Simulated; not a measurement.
# Ba2Re2O8, PBE +U: a self-consistent calculation at fixed positions

Program: an electronic-structure code (development build), plane waves with its own PAW datasets. The cell is a known structure type with other elements put in, at an estimated volume. It was generated, and needn't be a real material.

## Input

Lengths are in Å, energies in eV and positions fractional. Keys for the starting density, mixing and convergence are left out.

```yaml
crystal:
  lattice:
    - [0.0, 5.618935, 0.0]
    - [5.618935, 0.0, 0.0]
    - [2.809468, 2.809468, -6.453794]
  atoms:
    - { symbol: Ba, position: [0.875, 0.625, 0.75] }
    - { symbol: Ba, position: [0.125, 0.375, 0.25] }
    - { symbol: Re, position: [0.375, 0.125, 0.75] }
    - { symbol: Re, position: [0.625, 0.875, 0.25] }
    - { symbol: O, position: [0.18532, 0.27827, 0.90008] }
    - { symbol: O, position: [0.77827, 0.9146, 0.40008] }
    - { symbol: O, position: [0.4146, 0.82165, 0.90008] }
    - { symbol: O, position: [0.32165, 0.68532, 0.40008] }
    - { symbol: O, position: [0.81468, 0.72173, 0.09992] }
    - { symbol: O, position: [0.22173, 0.0854, 0.59992] }
    - { symbol: O, position: [0.5854, 0.17835, 0.09992] }
    - { symbol: O, position: [0.67835, 0.31468, 0.59992] }
kpoints:
  mp_grid: { grid: [4, 4, 3], shift: [0.5, 0.5, 0.0] }
magnetization:
  spin_polarized: false
scf:
  occupations: { method: fermi_dirac }
  lower_state_search: "off"
hamiltonian:
  pseudopotentials: { kind: paw }
  xc: pbe
  hubbard:
    projectors: all-electron-ortho-atomic
    sites: [{ species: Re, l: d, u_eff: 3.78 }]
basis:
  ecutwfc: 420
```

## Result

- Free energy: -38170.7853 eV per cell, -3180.8988 eV per atom (its zero depends on the PAW datasets)
- Energy extrapolated to zero smearing: -38170.6318 eV per cell
- Valence electrons: 98
- k-points at the start of the run: 24
- Spin: not polarised

Electrons near each atom are the smooth valence density's integral over a sphere (radii in Å: Ba 1.40, Re 1.40, O 0.95). The spheres may overlap, only waves up to 11 Å⁻¹ are summed, and the values aren't ionic charges.

| Atom | Electrons |
|---|---|
| Ba 1 | 7.35 |
| Ba 2 | 7.35 |
| Re 3 | 15.80 |
| Re 4 | 15.80 |
| O 5 | 5.80 |
| O 6 | 5.80 |
| O 7 | 5.80 |
| O 8 | 5.80 |
| O 9 | 5.80 |
| O 10 | 5.80 |
| O 11 | 5.80 |
| O 12 | 5.80 |

Eigenvalues of the Hubbard occupation matrices (for one spin):

- Re 3 5d: 0.41 0.41 0.42 0.49 0.66
- Re 4 5d: 0.41 0.41 0.42 0.49 0.66

Long-wave Fourier components of the smooth valence density, as its integral over the cell times exp(-iG·r), in electrons:

| h k l | d, Å | Re | Im |
|---|---|---|---|
| 0 1 1 | 5.152 | 15.2 | 0.00 |
| 1 0 1 | 5.152 | 15.2 | 0.00 |
| 0 1 0 | 5.152 | 15.2 | 0.00 |
| 1 0 0 | 5.152 | -15.2 | 0.00 |
| 0 1 2 | 3.416 | -16.9 | 0.00 |
| 1 0 2 | 3.416 | 16.9 | 0.00 |
| 0 1 -1 | 3.416 | -16.9 | 0.00 |
| 1 0 -1 | 3.416 | -16.9 | 0.00 |
| 1 1 0 | 3.383 | -28.6 | 0.00 |
| 1 1 2 | 3.383 | 28.6 | 0.00 |
| 1 -1 1 | 3.383 | 28.6 | 0.00 |
| 1 -1 -1 | 3.383 | -28.6 | 0.00 |
| 0 0 2 | 3.227 | -13.3 | 0.00 |
| 0 2 1 | 2.809 | 6.83 | 0.00 |

This state isn't known to be the ground state.
